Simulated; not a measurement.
# TeFBr, revPBE: a self-consistent calculation at fixed positions

Program: an electronic-structure code (development build), plane waves with its own PAW datasets. The system is an isolated atom, molecule or cluster in a periodic box.

## Input

Lengths are in Å, energies in eV and positions fractional. Keys for the starting density, mixing and convergence are left out.

```yaml
crystal:
  lattice:
    - [9.610768, 0.0, 0.0]
    - [0.0, 9.925407, 0.0]
    - [0.0, 0.0, 12.193892]
  atoms:
    - { symbol: Te, position: [0.53985677, 0.445556522, 0.465627741] }
    - { symbol: F, position: [0.477959121, 0.554040331, 0.362667605] }
    - { symbol: Br, position: [0.46014323, 0.554443478, 0.637332395] }
kpoints:
  mp_grid: { grid: [1, 1, 1], shift: [0.0, 0.0, 0.0] }
magnetization:
  spin_polarized: false
scf:
  occupations: { method: fermi_dirac }
  lower_state_search: "off"
hamiltonian:
  pseudopotentials: { kind: paw }
  xc: revpbe
basis:
  ecutwfc: 420
```

## Result

- Free energy: -10582.8411 eV per cell, -3527.6137 eV per atom (its zero depends on the PAW datasets)
- Energy extrapolated to zero smearing: -10582.8410 eV per cell
- Valence electrons: 30
- k-points at the start of the run: 1
- Spin: not polarised

Electrons near each atom are the smooth valence density's integral over a sphere (radii in Å: Te 1.40, F 0.96, Br 1.40). The spheres may overlap, only waves up to 11 Å⁻¹ are summed, and the values aren't ionic charges.

| Atom | Electrons |
|---|---|
| Te 1 | 14.52 |
| F 2 | 6.81 |
| Br 3 | 6.05 |

Long-wave Fourier components of the smooth valence density, as its integral over the cell times exp(-iG·r), in electrons:

| h k l | d, Å | Re | Im |
|---|---|---|---|
| 0 0 1 | 12.194 | -23.8 | -3.46 |
| 0 1 0 | 9.925 | -26.7 | -0.50 |
| 1 0 0 | 9.611 | -27.4 | 1.09 |
| 0 1 1 | 7.698 | 20.3 | 5.22 |
| 0 1 -1 | 7.698 | 22.0 | -1.46 |
| 1 0 1 | 7.548 | 22.9 | 1.73 |
| 1 0 -1 | 7.548 | 20.6 | -5.40 |
| 1 1 0 | 6.904 | 26.3 | -0.63 |
| 1 -1 0 | 6.904 | 22.6 | -1.45 |
| 0 0 2 | 6.097 | 10.5 | 6.59 |
| 1 1 1 | 6.008 | -21.2 | -3.54 |
| 1 1 -1 | 6.008 | -20.5 | 3.56 |
| 1 -1 1 | 6.008 | -19.5 | 0.11 |
| 1 -1 -1 | 6.008 | -16.2 | 6.68 |

This state isn't known to be the ground state.
